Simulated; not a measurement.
# Au2H2O4, PBE: a self-consistent calculation at fixed positions

Program: an electronic-structure code (development build), plane waves with its own PAW datasets. The cell is a known structure type with other elements put in, then strained and with its atoms displaced. It was generated, and needn't be a real material.

## Input

Lengths are in Å, energies in eV and positions fractional. Keys for the starting density, mixing and convergence are left out.

```yaml
crystal:
  lattice:
    - [1.507664, 2.593575, -0.014688]
    - [-1.496076, 2.586885, -0.003063]
    - [-0.040189, -0.035432, 10.271697]
  atoms:
    - { symbol: Au, position: [0.324574, 0.394807, 0.240972] }
    - { symbol: Au, position: [0.65707, 0.726361, 0.738837] }
    - { symbol: H, position: [0.012516, 0.975515, 0.99704] }
    - { symbol: H, position: [0.920981, 0.081571, 0.503725] }
    - { symbol: O, position: [0.352044, 0.263734, 0.073579] }
    - { symbol: O, position: [0.613297, 0.671063, 0.602959] }
    - { symbol: O, position: [0.279337, 0.327414, 0.416217] }
    - { symbol: O, position: [0.745687, 0.600928, 0.908924] }
kpoints:
  mp_grid: { grid: [7, 7, 2], shift: [0.5, 0.0, 0.0] }
magnetization:
  spin_polarized: false
scf:
  occupations: { method: fermi_dirac, width: 0.0265 }
  lower_state_search: "off"
hamiltonian:
  pseudopotentials: { kind: paw }
  xc: pbe
basis:
  ecutwfc: 420
```

## Result

- Free energy: -28576.3834 eV per cell, -3572.0479 eV per atom (its zero depends on the PAW datasets)
- Energy extrapolated to zero smearing: -28576.3745 eV per cell
- Valence electrons: 64
- k-points at the start of the run: 50
- Spin: not polarised

Electrons near each atom are the smooth valence density's integral over a sphere (radii in Å: Au 1.40, H 0.66, O 0.95). The spheres may overlap, only waves up to 11 Å⁻¹ are summed, and the values aren't ionic charges.

| Atom | Electrons |
|---|---|
| Au 1 | 18.63 |
| Au 2 | 20.29 |
| H 3 | 0.34 |
| H 4 | 0.37 |
| O 5 | 5.64 |
| O 6 | 6.56 |
| O 7 | 5.56 |
| O 8 | 5.62 |

Long-wave Fourier components of the smooth valence density, as its integral over the cell times exp(-iG·r), in electrons:

| h k l | d, Å | Re | Im |
|---|---|---|---|
| 0 0 1 | 10.271 | 0.20 | 1.11 |
| 0 0 2 | 5.136 | -20.0 | -3.77 |
| 0 0 3 | 3.424 | 2.35 | -0.18 |
| 1 0 0 | 2.603 | -15.5 | -0.95 |
| 0 1 0 | 2.594 | -15.9 | 1.94 |
| 1 1 0 | 2.590 | -17.6 | 1.10 |
| 0 0 4 | 2.568 | 11.4 | 5.56 |
| 1 0 -1 | 2.530 | 24.5 | 1.82 |
| 1 0 1 | 2.518 | -22.4 | -0.91 |
| 0 1 1 | 2.517 | -22.2 | 2.40 |
| 1 1 -1 | 2.516 | -22.9 | 5.76 |
| 0 1 -1 | 2.513 | 21.8 | -6.52 |
| 1 1 1 | 2.507 | 21.3 | -2.57 |
| 1 0 -2 | 2.332 | 7.00 | -5.38 |

This state isn't known to be the ground state.
